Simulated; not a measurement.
# Si2Ru4Ga8, r2SCAN: a self-consistent calculation at fixed positions

Program: an electronic-structure code (development build), plane waves with its own PAW datasets. The cell is a known structure type with other elements put in, at an estimated volume. It was generated, and needn't be a real material.

## Input

Lengths are in Å, energies in eV and positions fractional. Keys for the starting density, mixing and convergence are left out.

```yaml
crystal:
  lattice:
    - [5.61699272, 0.0, 0.0]
    - [0.0, 9.98200512, 0.0]
    - [0.0, 0.0, 3.10175264]
  atoms:
    - { symbol: Si, position: [0.0, 0.0, 0.0] }
    - { symbol: Si, position: [0.5, 0.5, 0.0] }
    - { symbol: Ru, position: [0.0819, 0.3329, 0.5] }
    - { symbol: Ru, position: [0.9181, 0.6671, 0.5] }
    - { symbol: Ru, position: [0.5819, 0.1671, 0.5] }
    - { symbol: Ru, position: [0.4181, 0.8329, 0.5] }
    - { symbol: Ga, position: [0.2164, 0.0448, 0.5] }
    - { symbol: Ga, position: [0.7836, 0.9552, 0.5] }
    - { symbol: Ga, position: [0.7164, 0.4552, 0.5] }
    - { symbol: Ga, position: [0.2836, 0.5448, 0.5] }
    - { symbol: Ga, position: [0.3925, 0.3087, 0.0] }
    - { symbol: Ga, position: [0.6075, 0.6913, 0.0] }
    - { symbol: Ga, position: [0.8925, 0.1913, 0.0] }
    - { symbol: Ga, position: [0.1075, 0.8087, 0.0] }
kpoints:
  mp_grid: { grid: [3, 2, 6], shift: [0.5, 0.5, 0.5] }
magnetization:
  spin_polarized: false
scf:
  occupations: { method: gaussian, width: 0.2073 }
  lower_state_search: "off"
hamiltonian:
  pseudopotentials: { kind: paw }
  xc: r2scan
basis:
  ecutwfc: 500
```

## Result

- Free energy: -55142.4146 eV per cell, -3938.7439 eV per atom (its zero depends on the PAW datasets)
- Energy extrapolated to zero smearing: -55142.3470 eV per cell
- Valence electrons: 176
- k-points at the start of the run: 6
- Spin: not polarised

Electrons near each atom are the smooth valence density's integral over a sphere (radii in Å: Si 1.40, Ru 1.40, Ga 1.40). The spheres may overlap, only waves up to 11 Å⁻¹ are summed, and the values aren't ionic charges.

| Atom | Electrons |
|---|---|
| Si 1 | 5.94 |
| Si 2 | 5.94 |
| Ru 3 | 15.67 |
| Ru 4 | 15.67 |
| Ru 5 | 15.67 |
| Ru 6 | 15.67 |
| Ga 7 | 13.23 |
| Ga 8 | 13.23 |
| Ga 9 | 13.23 |
| Ga 10 | 13.23 |
| Ga 11 | 13.29 |
| Ga 12 | 13.29 |
| Ga 13 | 13.29 |
| Ga 14 | 13.29 |

Long-wave Fourier components of the smooth valence density, as its integral over the cell times exp(-iG·r), in electrons:

| h k l | d, Å | Re | Im |
|---|---|---|---|
| 0 2 0 | 4.991 | -16.8 | 0.00 |
| 1 1 0 | 4.895 | 3.82 | 0.00 |
| 1 -1 0 | 4.895 | 3.82 | 0.00 |
| 1 2 0 | 3.731 | 15.4 | 0.00 |
| 1 -2 0 | 3.731 | -15.4 | 0.00 |
| 0 0 1 | 3.102 | -37.5 | 0.00 |
| 1 3 0 | 2.863 | 14.7 | 0.00 |
| 1 -3 0 | 2.863 | 14.7 | 0.00 |
| 2 0 0 | 2.808 | -3.31 | 0.00 |
| 2 1 0 | 2.704 | 1.25 | 0.00 |
| 2 -1 0 | 2.704 | -1.25 | 0.00 |
| 0 2 1 | 2.635 | -34.7 | 0.00 |
| 0 2 -1 | 2.635 | -34.7 | 0.00 |
| 1 1 1 | 2.620 | 18.9 | 0.00 |

This state isn't known to be the ground state.
